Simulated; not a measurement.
# Rb3PbHf2Se6, PBE: a self-consistent calculation at fixed positions

Program: an electronic-structure code (development build), plane waves with its own PAW datasets. The cell is a crystal's, with a point defect. It was generated, and needn't be a real material.

## Input

Lengths are in Å, energies in eV and positions fractional. Keys for the starting density, mixing and convergence are left out.

```yaml
crystal:
  lattice:
    - [8.84061, -0.05263, -0.405703]
    - [-0.02505, 4.221168, 0.010175]
    - [-2.014271, 0.036485, 10.82668]
  atoms:
    - { symbol: Rb, position: [0.062115, 0.263966, 0.662718] }
    - { symbol: Rb, position: [0.938478, 0.753829, 0.347806] }
    - { symbol: Pb, position: [0.743693, 0.257846, 0.994325] }
    - { symbol: Rb, position: [0.255587, 0.760589, 0.993635] }
    - { symbol: Hf, position: [0.41505, 0.2497, 0.337365] }
    - { symbol: Hf, position: [0.587552, 0.749313, 0.670663] }
    - { symbol: Se, position: [0.131661, 0.275862, 0.198163] }
    - { symbol: Se, position: [0.865409, 0.751163, 0.819191] }
    - { symbol: Se, position: [0.460936, 0.270322, 0.793254] }
    - { symbol: Se, position: [0.550308, 0.735277, 0.215977] }
    - { symbol: Se, position: [0.707374, 0.228702, 0.520563] }
    - { symbol: Se, position: [0.306985, 0.74415, 0.491336] }
kpoints:
  mp_grid: { grid: [2, 4, 2], shift: [0.5, 0.5, 0.0] }
magnetization:
  spin_polarized: true
scf:
  occupations: { method: fermi_dirac }
hamiltonian:
  pseudopotentials: { kind: paw }
  xc: pbe
total_charge: -2
basis:
  ecutwfc: 420
```

## Result

- Free energy: -85961.1586 eV per cell, -7163.4299 eV per atom (its zero depends on the PAW datasets)
- Energy extrapolated to zero smearing: -85961.0185 eV per cell
- Valence electrons: 191
- k-points at the start of the run: 8
- Spin: collinear, with every site's spin moment under 0.01 μB

Electrons near each atom are the smooth valence density's integral over a sphere (radii in Å: Rb 1.40, Pb 1.40, Hf 1.40, Se 1.40). The spheres may overlap, only waves up to 11 Å⁻¹ are summed, and the values aren't ionic charges.

| Atom | Electrons |
|---|---|
| Rb 1 | 7.50 |
| Rb 2 | 7.49 |
| Pb 3 | 11.90 |
| Rb 4 | 7.51 |
| Hf 5 | 23.71 |
| Hf 6 | 23.78 |
| Se 7 | 15.10 |
| Se 8 | 15.08 |
| Se 9 | 15.05 |
| Se 10 | 15.03 |
| Se 11 | 15.04 |
| Se 12 | 15.06 |

Long-wave Fourier components of the smooth valence density, as its integral over the cell times exp(-iG·r), in electrons:

| h k l | d, Å | Re | Im |
|---|---|---|---|
| 0 0 1 | 10.723 | -24.5 | 1.94 |
| 1 0 0 | 8.617 | -46.2 | 6.83 |
| 1 0 -1 | 7.617 | 53.9 | 6.92 |
| 1 0 1 | 6.075 | -9.81 | 4.67 |
| 0 0 2 | 5.361 | -27.4 | 4.22 |
| 1 0 -2 | 5.103 | 6.02 | 4.59 |
| 2 0 -1 | 4.356 | -6.54 | -0.68 |
| 2 0 0 | 4.308 | 10.2 | -0.45 |
| 0 1 0 | 4.221 | -4.15 | -3.38 |
| 1 0 2 | 4.148 | 22.9 | 3.15 |
| 0 1 1 | 3.933 | -24.4 | -1.51 |
| 0 1 -1 | 3.922 | 19.5 | -3.99 |
| 2 0 -2 | 3.808 | -0.73 | 4.44 |
| 1 -1 0 | 3.807 | 12.5 | 3.64 |

This state isn't known to be the ground state.
